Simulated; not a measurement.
# I4Cu2Hg, PBE: a self-consistent calculation at fixed positions

Program: an electronic-structure code (development build), plane waves with its own PAW datasets. The cell matches entry 1537361 of the Crystallography Open Database, at 0.998 times its volume per atom.

## Input

Lengths are in Å, energies in eV and positions fractional. Keys for the starting density, mixing and convergence are left out.

```yaml
crystal:
  lattice:
    - [0.0, 6.087995, 0.0]
    - [6.087995, 0.0, 0.0]
    - [3.043997, 3.043997, -6.117475]
  atoms:
    - { symbol: I, position: [0.4, 0.4, 0.74] }
    - { symbol: I, position: [0.6, 0.14, 0.26] }
    - { symbol: I, position: [0.86, 0.86, 0.74] }
    - { symbol: I, position: [0.14, 0.6, 0.26] }
    - { symbol: Cu, position: [0.75, 0.25, 0.5] }
    - { symbol: Cu, position: [0.25, 0.75, 0.5] }
    - { symbol: Hg, position: [0.0, 0.0, 0.0] }
kpoints:
  mp_grid: { grid: [4, 4, 3], shift: [0.5, 0.5, 0.0] }
magnetization:
  spin_polarized: false
scf:
  occupations: { method: fermi_dirac }
  lower_state_search: "off"
hamiltonian:
  pseudopotentials: { kind: paw }
  xc: pbe
basis:
  ecutwfc: 420
```

## Result

- Free energy: -57116.9375 eV per cell, -8159.5625 eV per atom (its zero depends on the PAW datasets)
- Energy extrapolated to zero smearing: -57116.9367 eV per cell
- Valence electrons: 126
- k-points at the start of the run: 16
- Spin: not polarised

Electrons near each atom are the smooth valence density's integral over a sphere (radii in Å: I 1.40, Cu 1.40, Hg 1.40). The spheres may overlap, only waves up to 11 Å⁻¹ are summed, and the values aren't ionic charges.

| Atom | Electrons |
|---|---|
| I 1 | 15.14 |
| I 2 | 15.14 |
| I 3 | 15.14 |
| I 4 | 15.14 |
| Cu 5 | 18.45 |
| Cu 6 | 18.45 |
| Hg 7 | 18.53 |

Long-wave Fourier components of the smooth valence density, as its integral over the cell times exp(-iG·r), in electrons:

| h k l | d, Å | Re | Im |
|---|---|---|---|
| 0 0 1 | 6.117 | -21.4 | 0.00 |
| 0 1 0 | 5.450 | 12.1 | 0.00 |
| 1 0 0 | 5.450 | 12.1 | 0.00 |
| 0 1 1 | 5.450 | 12.1 | 0.00 |
| 1 0 1 | 5.450 | 12.1 | 0.00 |
| 1 -1 0 | 4.305 | -16.6 | 0.00 |
| 1 1 1 | 4.305 | -16.6 | 0.00 |
| 1 1 2 | 3.521 | 45.1 | -44.9 |
| 1 -1 1 | 3.521 | 45.1 | 44.9 |
| 1 -1 -1 | 3.521 | 45.1 | -44.9 |
| 1 1 0 | 3.521 | 45.1 | 44.9 |
| 0 1 2 | 3.388 | 17.8 | 0.00 |
| 0 1 -1 | 3.388 | 17.8 | 0.00 |
| 1 0 2 | 3.388 | 17.8 | 0.00 |

This state isn't known to be the ground state.
